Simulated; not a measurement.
# La2Al8Co2, a composed functional: a self-consistent calculation at fixed positions

Program: an electronic-structure code (development build), plane waves with its own PAW datasets. The cell is strained, with displaced atoms. It was generated, and needn't be a real material.

## Input

Lengths are in Å, energies in eV and positions fractional. Keys for the starting density, mixing and convergence are left out.

```yaml
crystal:
  lattice:
    - [7.376836, -0.197289, 0.050546]
    - [-0.104575, 3.895175, 0.019358]
    - [0.046096, 0.033306, 7.352963]
  atoms:
    - { symbol: La, position: [0.250461, 0.002322, 0.388502] }
    - { symbol: La, position: [0.75356, 0.010832, 0.608077] }
    - { symbol: Al, position: [0.004052, 0.990642, 0.003948] }
    - { symbol: Al, position: [0.501954, 0.004062, 0.992153] }
    - { symbol: Al, position: [0.254861, 0.502679, 0.020697] }
    - { symbol: Al, position: [0.745213, 0.496837, 0.984257] }
    - { symbol: Co, position: [0.243987, 0.9886, 0.816152] }
    - { symbol: Co, position: [0.754957, 0.992998, 0.18227] }
    - { symbol: Al, position: [0.062849, 0.500378, 0.717809] }
    - { symbol: Al, position: [0.441655, 0.504518, 0.703082] }
    - { symbol: Al, position: [0.56046, 0.510871, 0.291536] }
    - { symbol: Al, position: [0.937652, 0.500014, 0.284668] }
kpoints:
  mp_grid: { grid: [3, 5, 3], shift: [0.5, 0.0, 0.5] }
magnetization:
  spin_polarized: false
scf:
  occupations: { method: fermi_dirac }
  lower_state_search: "off"
hamiltonian:
  pseudopotentials: { kind: paw }
  xc:
    exchange: { pbe: { weight: 1.0, kappa: 0.901, mu: 0.2099 } }
    correlation: pbesol
basis:
  ecutwfc: 420
```

## Result

- Free energy: -27077.2669 eV per cell, -2256.4389 eV per atom (its zero depends on the PAW datasets)
- Energy extrapolated to zero smearing: -27077.2121 eV per cell
- Valence electrons: 80
- k-points at the start of the run: 23
- Spin: not polarised

Electrons near each atom are the smooth valence density's integral over a sphere (radii in Å: La 1.40, Al 1.40, Co 1.39). The spheres may overlap, only waves up to 11 Å⁻¹ are summed, and the values aren't ionic charges.

| Atom | Electrons |
|---|---|
| La 1 | 8.31 |
| La 2 | 8.31 |
| Al 3 | 2.56 |
| Al 4 | 2.44 |
| Al 5 | 2.42 |
| Al 6 | 2.44 |
| Co 7 | 17.21 |
| Co 8 | 17.21 |
| Al 9 | 2.27 |
| Al 10 | 2.22 |
| Al 11 | 2.24 |
| Al 12 | 2.27 |

Long-wave Fourier components of the smooth valence density, as the integral over the cell of the density times exp(-iG·r), in electrons:

| h k l | d, Å | Re | Im |
|---|---|---|---|
| 1 0 0 | 7.368 | 1.12 | -0.01 |
| 0 0 1 | 7.352 | 6.18 | -0.12 |
| 1 0 1 | 5.240 | 21.0 | 0.13 |
| 1 0 -1 | 5.170 | -20.1 | -0.07 |
| 0 1 0 | 3.891 | 35.2 | 1.33 |
| 2 0 0 | 3.684 | -35.7 | -0.02 |
| 0 0 2 | 3.676 | -16.2 | -0.18 |
| 1 -1 0 | 3.519 | 0.43 | -0.06 |
| 0 1 1 | 3.453 | 4.12 | 0.97 |
| 0 1 -1 | 3.425 | 4.44 | 0.96 |
| 1 1 0 | 3.367 | 1.73 | 0.04 |
| 2 0 1 | 3.312 | -2.53 | -0.24 |
| 1 0 2 | 3.307 | 27.5 | 0.27 |
| 2 0 -1 | 3.276 | -5.90 | -0.41 |

This state isn't known to be the ground state. Spin polarisation was switched off, and a magnetic state may lie much lower.
